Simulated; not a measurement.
# SnTl2Cl6, a composed functional: a self-consistent calculation at fixed positions

Program: an electronic-structure code (development build), plane waves with its own PAW datasets. The cell is strained, with displaced atoms. It was generated, and needn't be a real material.

## Input

Lengths are in Å, energies in eV and positions fractional. Keys for the starting density, mixing and convergence are left out.

```yaml
crystal:
  lattice:
    - [-0.064056, 4.814533, 5.171385]
    - [4.75466, -0.039833, 5.147162]
    - [4.868115, 4.903765, -0.153288]
  atoms:
    - { symbol: Sn, position: [0.016585, 0.99848, 0.981] }
    - { symbol: Tl, position: [0.232326, 0.259794, 0.257656] }
    - { symbol: Tl, position: [0.733382, 0.749606, 0.738633] }
    - { symbol: Cl, position: [0.76442, 0.244334, 0.252683] }
    - { symbol: Cl, position: [0.230234, 0.744807, 0.24247] }
    - { symbol: Cl, position: [0.232214, 0.778795, 0.763017] }
    - { symbol: Cl, position: [0.782308, 0.220265, 0.735967] }
    - { symbol: Cl, position: [0.267009, 0.219577, 0.748178] }
    - { symbol: Cl, position: [0.748568, 0.765867, 0.23363] }
kpoints:
  mp_grid: { grid: [3, 3, 3], shift: [0.5, 0.5, 0.0] }
magnetization:
  spin_polarized: false
scf:
  occupations: { method: methfessel_paxton, width: 0.0855 }
  lower_state_search: "off"
hamiltonian:
  pseudopotentials: { kind: paw }
  xc: { exchange: r2scan, correlation: pbe }
total_charge: -2
basis:
  ecutwfc: 500
```

## Result

- Free energy: -35449.0775 eV per cell, -3938.7864 eV per atom (its zero depends on the PAW datasets)
- Energy extrapolated to zero smearing: -35449.0793 eV per cell
- Valence electrons: 84
- k-points at the start of the run: 14
- Spin: not polarised

Electrons near each atom are the smooth valence density's integral over a sphere (radii in Å: Sn 1.40, Tl 1.40, Cl 1.28). The spheres may overlap, only waves up to 11 Å⁻¹ are summed, and the values aren't ionic charges.

| Atom | Electrons |
|---|---|
| Sn 1 | 12.87 |
| Tl 2 | 11.17 |
| Tl 3 | 11.17 |
| Cl 4 | 6.33 |
| Cl 5 | 6.39 |
| Cl 6 | 6.54 |
| Cl 7 | 6.39 |
| Cl 8 | 6.34 |
| Cl 9 | 6.30 |

Long-wave Fourier components of the smooth valence density, as its integral over the cell times exp(-iG·r), in electrons:

| h k l | d, Å | Re | Im |
|---|---|---|---|
| 0 0 1 | 5.880 | 11.0 | 1.23 |
| 1 0 0 | 5.744 | 14.0 | -1.09 |
| 0 1 0 | 5.707 | 14.7 | 0.14 |
| 1 1 1 | 5.653 | 15.1 | 0.46 |
| 1 1 0 | 5.232 | 2.24 | -2.52 |
| 1 0 1 | 4.878 | 2.44 | -2.80 |
| 0 1 1 | 4.841 | 2.11 | 6.07 |
| 1 0 -1 | 3.617 | 16.4 | -1.00 |
| 0 1 -1 | 3.614 | 16.9 | -2.17 |
| 2 1 1 | 3.524 | 16.4 | 0.66 |
| 1 2 1 | 3.493 | 16.6 | 4.07 |
| 1 1 2 | 3.453 | 16.3 | 3.42 |
| 1 -1 0 | 3.420 | 16.4 | 0.89 |
| 1 1 -1 | 3.169 | 7.10 | -1.70 |

This state isn't known to be the ground state.
